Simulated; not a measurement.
# Be4C2, a composed functional: a self-consistent calculation at fixed positions

Program: an electronic-structure code (development build), plane waves with its own PAW datasets. The cell is a crystal's, with a point defect. It was generated, and needn't be a real material.

## Input

Lengths are in Å, energies in eV and positions fractional. Keys for the starting density, mixing and convergence are left out.

```yaml
crystal:
  lattice:
    - [-2.181711, 0.002172, 2.193633]
    - [2.141303, 0.011446, 2.153225]
    - [0.009274, 4.349682, 0.013617]
  atoms:
    - { symbol: Be, position: [0.079513, 0.512623, 0.249392] }
    - { symbol: C, position: [0.423907, 0.100286, 0.738742] }
    - { symbol: Be, position: [0.969859, 0.513955, 0.758577] }
    - { symbol: Be, position: [0.463929, 0.0338, 0.258629] }
    - { symbol: C, position: [0.931843, 0.980385, 0.038854] }
    - { symbol: Be, position: [0.623204, 0.465278, 0.493669] }
kpoints:
  mp_grid: { grid: [4, 4, 3], shift: [0, 0, 0] }
magnetization:
  spin_polarized: false
scf:
  occupations: { method: fermi_dirac }
hamiltonian:
  pseudopotentials: { kind: paw }
  xc:
    exchange: pbe
    correlation: pbe
    exx: { coeff: 0.158, omega: 0.139 }
basis:
  ecutwfc: 420
```

## Result

The hybrid ran on the mesh above. Its free energy and density were then corrected to a 6×6×4 mesh, by adding the change that a PBE run showed between the two meshes.

- Free energy: -864.7124 eV per cell, -144.1187 eV per atom (its zero depends on the PAW datasets)
- Valence electrons: 16
- k-points at the start of the run: 26
- Spin: not polarised

Electrons near each atom are the smooth valence density's integral over a sphere (radii in Å: Be 1.31, C 1.06). The spheres may overlap, only waves up to 11 Å⁻¹ are summed, and the values aren't ionic charges.

| Atom | Electrons |
|---|---|
| Be 1 | 3.29 |
| C 2 | 3.69 |
| Be 3 | 2.96 |
| Be 4 | 3.15 |
| C 5 | 3.93 |
| Be 6 | 3.57 |

Long-wave Fourier components of the smooth valence density, as its integral over the cell times exp(-iG·r), in electrons:

| h k l | d, Å | Re | Im |
|---|---|---|---|
| 0 0 1 | 4.350 | 1.48 | 1.00 |
| 1 0 0 | 3.094 | 0.17 | 0.10 |
| 0 1 0 | 3.037 | 2.67 | -1.28 |
| 1 0 1 | 2.523 | 2.82 | -1.18 |
| 1 0 -1 | 2.519 | 1.46 | 2.23 |
| 0 1 1 | 2.499 | 3.13 | 1.20 |
| 0 1 -1 | 2.481 | 1.02 | -0.20 |
| 0 0 2 | 2.175 | -0.45 | -1.02 |
| 1 1 0 | 2.173 | -0.43 | 1.01 |
| 1 -1 0 | 2.161 | 0.41 | -1.12 |
| 1 1 1 | 1.949 | 1.04 | -0.63 |
| 1 1 -1 | 1.939 | 0.92 | 1.84 |
| 1 -1 -1 | 1.939 | 0.02 | 1.21 |
| 1 -1 1 | 1.932 | 2.12 | -0.20 |

This state isn't known to be the ground state.
